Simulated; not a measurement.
# NiFe, revPBE: a self-consistent calculation at fixed positions

Program: an electronic-structure code (development build), plane waves with its own PAW datasets. The cell is a known structure type with other elements put in, at an estimated volume. It was generated, and needn't be a real material.

## Input

Lengths are in Å, energies in eV and positions fractional. Keys for the starting density, mixing and convergence are left out.

```yaml
crystal:
  lattice:
    - [2.51178512, 0.0, 0.0]
    - [0.0, 2.51178512, 0.0]
    - [0.0, 0.0, 3.55220058]
  atoms:
    - { symbol: Ni, position: [0.0, 0.0, 0.0], spin: 1.27, spin_axis: [0.0, 0.0, 1.0] }
    - { symbol: Fe, position: [0.5, 0.5, 0.5], spin: 2.54, spin_axis: [0.86603, 0.0, 0.5] }
kpoints:
  mp_grid: { grid: [7, 7, 5], shift: [0.5, 0.5, 0.0] }
magnetization:
  noncollinear: true
  spin_orbit: false
scf:
  occupations: { method: gaussian, width: 0.2751 }
hamiltonian:
  pseudopotentials: { kind: paw }
  xc: revpbe
basis:
  ecutwfc: 420
```

## Result

The moments were held by a constraint that the input above leaves out: spin_locking {"lock_directions": true}.

- Free energy: -10327.2466 eV per cell, -5163.6233 eV per atom (its zero depends on the PAW datasets)
- Energy extrapolated to zero smearing: -10327.2145 eV per cell
- Valence electrons: 34
- k-points at the start of the run: 30
- Spin: spinor wavefunctions
- Total spin moment of the cell: about (2.3, 0.0, 1.8) μB

Electrons near each atom are the smooth valence density's integral over a sphere (radii in Å: Ni 1.38, Fe 1.40). The spheres may overlap, only waves up to 11 Å⁻¹ are summed, and the values aren't ionic charges. The spin moments are the program's own, under a smooth weight round each atom that overlaps its neighbours', so an atom can show some of a neighbour's spin and they needn't add up to the total.

| Atom | Electrons | Spin moment (x, y, z), μB |
|---|---|---|
| Ni 1 | 18.03 | 0.04, 0.00, 0.56 |
| Fe 2 | 15.94 | 2.22, 0.00, 1.28 |

Long-wave Fourier components of the smooth valence density, as its integral over the cell times exp(-iG·r), in electrons:

| h k l | d, Å | Re | Im |
|---|---|---|---|
| 0 0 1 | 3.552 | 2.17 | 0.00 |
| 0 1 0 | 2.512 | 2.19 | 0.00 |
| 1 0 0 | 2.512 | 2.19 | 0.00 |
| 0 1 1 | 2.051 | 19.2 | 0.00 |
| 0 1 -1 | 2.051 | 19.2 | 0.00 |
| 1 0 1 | 2.051 | 19.2 | 0.00 |
| 1 0 -1 | 2.051 | 19.2 | 0.00 |
| 1 1 0 | 1.776 | 16.7 | 0.00 |
| 1 -1 0 | 1.776 | 16.7 | 0.00 |
| 0 0 2 | 1.776 | 16.8 | 0.00 |
| 1 1 1 | 1.589 | 1.93 | 0.00 |
| 1 1 -1 | 1.589 | 1.93 | 0.00 |
| 1 -1 1 | 1.589 | 1.93 | 0.00 |
| 1 -1 -1 | 1.589 | 1.93 | 0.00 |
